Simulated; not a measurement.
# Mo2Se8, LDA with spin-orbit coupling: a self-consistent calculation at fixed positions

Program: an electronic-structure code (development build), plane waves with its own PAW datasets. The cell is a known structure type with other elements put in, then strained and with its atoms displaced. It was generated, and needn't be a real material.

## Input

Lengths are in Å, energies in eV and positions fractional. Keys for the starting density, mixing and convergence are left out.

```yaml
crystal:
  lattice:
    - [5.927368, -0.002932, -0.003105]
    - [-0.002932, 5.933318, 0.000178]
    - [-0.003246, 0.000186, 6.183555]
  atoms:
    - { symbol: Mo, position: [0.004436, 0.995085, 0.230962] }
    - { symbol: Mo, position: [0.992167, 0.998475, 0.726477] }
    - { symbol: Se, position: [0.153023, 0.362503, 0.946333] }
    - { symbol: Se, position: [0.701678, 0.13154, 0.974825] }
    - { symbol: Se, position: [0.85914, 0.648164, 0.985893] }
    - { symbol: Se, position: [0.338491, 0.83768, 0.030535] }
    - { symbol: Se, position: [0.877112, 0.32503, 0.534612] }
    - { symbol: Se, position: [0.320571, 0.106016, 0.498991] }
    - { symbol: Se, position: [0.152431, 0.691039, 0.503614] }
    - { symbol: Se, position: [0.644749, 0.855195, 0.50629] }
kpoints:
  mp_grid: { grid: [3, 3, 3], shift: [0.5, 0.0, 0.5] }
magnetization:
  noncollinear: true
  spin_orbit: true
scf:
  occupations: { method: fermi_dirac }
hamiltonian:
  pseudopotentials: { kind: paw_fr }
  xc: lda
basis:
  ecutwfc: 420
```

## Result

- Free energy: -52756.5338 eV per cell, -5275.6534 eV per atom (its zero depends on the PAW datasets)
- Energy extrapolated to zero smearing: -52756.4492 eV per cell
- Valence electrons: 156
- k-points at the start of the run: 14
- Spin: spinor wavefunctions, with every site's spin moment under 0.01 μB

Electrons near each atom are the smooth valence density's integral over a sphere (radii in Å: Mo 1.40, Se 1.40). The spheres may overlap, only waves up to 11 Å⁻¹ are summed, and the values aren't ionic charges.

| Atom | Electrons |
|---|---|
| Mo 1 | 12.64 |
| Mo 2 | 12.97 |
| Se 3 | 14.90 |
| Se 4 | 15.10 |
| Se 5 | 14.93 |
| Se 6 | 14.92 |
| Se 7 | 15.06 |
| Se 8 | 15.16 |
| Se 9 | 15.06 |
| Se 10 | 14.98 |

Long-wave Fourier components of the smooth valence density, as its integral over the cell times exp(-iG·r), in electrons:

| h k l | d, Å | Re | Im |
|---|---|---|---|
| 0 0 1 | 6.184 | -1.28 | 9.39 |
| 0 1 0 | 5.933 | 31.1 | 5.76 |
| 1 0 0 | 5.927 | 32.4 | -2.21 |
| 0 1 1 | 4.281 | -0.33 | -4.99 |
| 1 0 -1 | 4.281 | 5.66 | -1.28 |
| 0 1 -1 | 4.281 | -16.1 | 3.99 |
| 1 0 1 | 4.277 | -3.12 | 10.2 |
| 1 -1 0 | 4.196 | -16.6 | 6.33 |
| 1 1 0 | 4.191 | -6.62 | -5.21 |
| 1 -1 -1 | 3.473 | 5.78 | 4.22 |
| 1 1 -1 | 3.471 | 2.70 | 12.2 |
| 1 -1 1 | 3.470 | -5.64 | 2.73 |
| 1 1 1 | 3.468 | -2.01 | 3.26 |
| 0 0 2 | 3.092 | 67.9 | -2.01 |

This state isn't known to be the ground state.
